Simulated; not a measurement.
# Np4, r2SCAN with spin-orbit coupling: a self-consistent calculation at fixed positions

Program: an electronic-structure code (development build), plane waves with its own PAW datasets. The cell matches entry 9008586 of the Crystallography Open Database, at 1.000 times its volume per atom.

## Input

Lengths are in Å, energies in eV and positions fractional. Keys for the starting density, mixing and convergence are left out.

```yaml
crystal:
  lattice:
    - [4.897, 0.0, 0.0]
    - [0.0, 4.897, 0.0]
    - [0.0, 0.0, 3.388]
  atoms:
    - { symbol: Np, position: [0.0, 0.0, 0.0] }
    - { symbol: Np, position: [0.5, 0.5, 0.0] }
    - { symbol: Np, position: [0.0, 0.5, 0.625] }
    - { symbol: Np, position: [0.5, 0.0, 0.375] }
kpoints:
  mp_grid: { grid: [4, 4, 5], shift: [0.5, 0.5, 0.5] }
magnetization:
  noncollinear: true
  spin_orbit: true
scf:
  occupations: { method: fermi_dirac }
hamiltonian:
  pseudopotentials: { kind: paw_fr }
  xc: r2scan
basis:
  ecutwfc: 500
```

## Result

- Free energy: -58172.7844 eV per cell, -14543.1961 eV per atom (its zero depends on the PAW datasets)
- Energy extrapolated to zero smearing: -58172.5502 eV per cell
- Valence electrons: 60
- k-points at the start of the run: 9
- Spin: spinor wavefunctions, with every site's spin moment under 0.01 μB

Electrons near each atom are the smooth valence density's integral over a sphere (radii in Å: Np 1.40). The spheres may overlap, only waves up to 11 Å⁻¹ are summed, and the values aren't ionic charges.

| Atom | Electrons |
|---|---|
| Np 1 | 12.70 |
| Np 2 | 12.70 |
| Np 3 | 12.68 |
| Np 4 | 12.68 |

Long-wave Fourier components of the smooth valence density, as the integral over the cell of the density times exp(-iG·r), in electrons:

| h k l | d, Å | Re | Im |
|---|---|---|---|
| 1 1 0 | 3.463 | 0.02 | 0.00 |
| 1 -1 0 | 3.463 | 0.02 | 0.00 |
| 0 0 1 | 3.388 | 4.61 | 0.00 |
| 0 1 1 | 2.786 | 0.00 | -8.26 |
| 0 1 -1 | 2.786 | 0.00 | 8.26 |
| 1 0 1 | 2.786 | 0.00 | 8.26 |
| 1 0 -1 | 2.786 | 0.00 | -8.26 |
| 0 2 0 | 2.449 | 17.8 | 0.00 |
| 2 0 0 | 2.449 | 17.8 | 0.00 |
| 1 1 1 | 2.422 | 14.8 | 0.00 |
| 1 1 -1 | 2.422 | 14.8 | 0.00 |
| 1 -1 1 | 2.422 | 14.8 | 0.00 |
| 1 -1 -1 | 2.422 | 14.8 | 0.00 |
| 0 2 1 | 1.984 | 1.58 | 0.00 |

A later search on this cell and these settings reached a lower state, so the state above isn't the ground state. An open f shell has many self-consistent states, and a run often ends in a higher one.
